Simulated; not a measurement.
# NSiLi, PBE: a self-consistent calculation at fixed positions

Program: an electronic-structure code (development build), plane waves with its own PAW datasets. The cell is a known structure type with other elements put in, then strained and with its atoms displaced. It was generated, and needn't be a real material.

## Input

Lengths are in Å, energies in eV and positions fractional. Keys for the starting density, mixing and convergence are left out.

```yaml
crystal:
  lattice:
    - [0.01029, 2.482053, 2.503769]
    - [2.500929, -0.006952, 2.521011]
    - [2.503871, 2.502237, -0.009894]
  atoms:
    - { symbol: "N", position: [0.966005, 0.058986, 0.928617] }
    - { symbol: Si, position: [0.751888, 0.792912, 0.751823] }
    - { symbol: Li, position: [0.249728, 0.241937, 0.242348] }
kpoints:
  mp_grid: { grid: [6, 6, 6], shift: [0.0, 0.5, 0.5] }
magnetization:
  spin_polarized: false
scf:
  occupations: { method: methfessel_paxton, width: 0.2702 }
  lower_state_search: "off"
hamiltonian:
  pseudopotentials: { kind: paw }
  xc: pbe
basis:
  ecutwfc: 420
```

## Result

- Free energy: -1223.1303 eV per cell, -407.7101 eV per atom (its zero depends on the PAW datasets)
- Energy extrapolated to zero smearing: -1223.1305 eV per cell
- Valence electrons: 12
- k-points at the start of the run: 108
- Spin: not polarised

Electrons near each atom are the smooth valence density's integral over a sphere (radii in Å: N 1.02, Si 1.40, Li 1.40). The spheres may overlap, only waves up to 11 Å⁻¹ are summed, and the values aren't ionic charges.

| Atom | Electrons |
|---|---|
| N 1 | 4.81 |
| Si 2 | 3.53 |
| Li 3 | 3.70 |

Long-wave Fourier components of the smooth valence density, as its integral over the cell times exp(-iG·r), in electrons:

| h k l | d, Å | Re | Im |
|---|---|---|---|
| 0 0 1 | 2.903 | 3.03 | 0.48 |
| 0 1 0 | 2.899 | 3.42 | -2.15 |
| 1 1 1 | 2.888 | 2.67 | 1.91 |
| 1 0 0 | 2.872 | 3.18 | -0.26 |
| 1 1 0 | 2.517 | 0.66 | -0.39 |
| 0 1 1 | 2.497 | 0.69 | 0.21 |
| 1 0 1 | 2.495 | 0.04 | 1.71 |
| 0 1 -1 | 1.782 | 2.41 | -1.15 |
| 1 2 1 | 1.776 | 2.88 | 0.14 |
| 1 0 -1 | 1.770 | 2.80 | -0.43 |
| 1 1 2 | 1.770 | 2.43 | 1.29 |
| 2 1 1 | 1.763 | 2.64 | 0.92 |
| 1 -1 0 | 1.760 | 2.61 | 0.78 |
| 1 2 0 | 1.521 | 0.85 | 0.86 |

This state isn't known to be the ground state.
